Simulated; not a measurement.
# Ta2Al2As8, a composed functional: a self-consistent calculation at fixed positions

Program: an electronic-structure code (development build), plane waves with its own PAW datasets. The cell is a known structure type with other elements put in, at an estimated volume. It was generated, and needn't be a real material.

## Input

Lengths are in Å, energies in eV and positions fractional. Keys for the starting density, mixing and convergence are left out.

```yaml
crystal:
  lattice:
    - [0.0, 4.582814, 0.0]
    - [7.363937, -2.291407, 0.0]
    - [2.38486, 0.0, -7.454768]
  atoms:
    - { symbol: Ta, position: [0.1055, 0.211, 0.7673] }
    - { symbol: Ta, position: [0.8945, 0.789, 0.2327] }
    - { symbol: Al, position: [0.1996, 0.3992, 0.1824] }
    - { symbol: Al, position: [0.8004, 0.6008, 0.8176] }
    - { symbol: As, position: [0.141, 0.282, 0.474] }
    - { symbol: As, position: [0.859, 0.718, 0.526] }
    - { symbol: As, position: [0.262, 0.524, 0.86] }
    - { symbol: As, position: [0.738, 0.476, 0.14] }
    - { symbol: As, position: [0.058, 0.116, 0.134] }
    - { symbol: As, position: [0.942, 0.884, 0.866] }
    - { symbol: As, position: [0.64, 0.28, 0.8] }
    - { symbol: As, position: [0.36, 0.72, 0.2] }
kpoints:
  mp_grid: { grid: [4, 3, 3], shift: [0.0, 0.0, 0.0] }
magnetization:
  spin_polarized: false
scf:
  occupations: { method: fermi_dirac }
  lower_state_search: "off"
hamiltonian:
  pseudopotentials: { kind: paw }
  xc: { exchange: { b88: 0.6, slater: 0.4 }, correlation: pbe }
basis:
  ecutwfc: 420
```

## Result

- Free energy: -59199.4387 eV per cell, -4933.2866 eV per atom (its zero depends on the PAW datasets)
- Energy extrapolated to zero smearing: -59199.3311 eV per cell
- Valence electrons: 152
- k-points at the start of the run: 19
- Spin: not polarised

Electrons near each atom are the smooth valence density's integral over a sphere (radii in Å: Ta 1.40, Al 1.40, As 1.40). The spheres may overlap, only waves up to 11 Å⁻¹ are summed, and the values aren't ionic charges.

| Atom | Electrons |
|---|---|
| Ta 1 | 11.96 |
| Ta 2 | 11.96 |
| Al 3 | 3.16 |
| Al 4 | 3.16 |
| As 5 | 14.39 |
| As 6 | 14.39 |
| As 7 | 14.35 |
| As 8 | 14.35 |
| As 9 | 14.36 |
| As 10 | 14.36 |
| As 11 | 14.36 |
| As 12 | 14.36 |

Long-wave Fourier components of the smooth valence density, as its integral over the cell times exp(-iG·r), in electrons:

| h k l | d, Å | Re | Im |
|---|---|---|---|
| 0 0 1 | 7.455 | 21.7 | 0.00 |
| 0 1 0 | 7.014 | -15.4 | 0.00 |
| 0 1 1 | 6.124 | 22.4 | 0.00 |
| 0 1 -1 | 4.473 | -20.8 | 0.00 |
| 1 0 0 | 4.356 | 36.1 | 0.00 |
| 1 -1 0 | 4.356 | 36.1 | 0.00 |
| 1 0 1 | 3.926 | -3.78 | 0.00 |
| 1 -1 -1 | 3.926 | -3.78 | 0.00 |
| 0 1 2 | 3.807 | 2.83 | 0.00 |
| 0 0 2 | 3.727 | -21.1 | 0.00 |
| 0 2 1 | 3.627 | 19.4 | 0.00 |
| 1 0 -1 | 3.615 | -4.11 | 0.00 |
| 1 -1 1 | 3.615 | -4.12 | 0.00 |
| 0 2 0 | 3.507 | -30.3 | 0.00 |

This state isn't known to be the ground state.
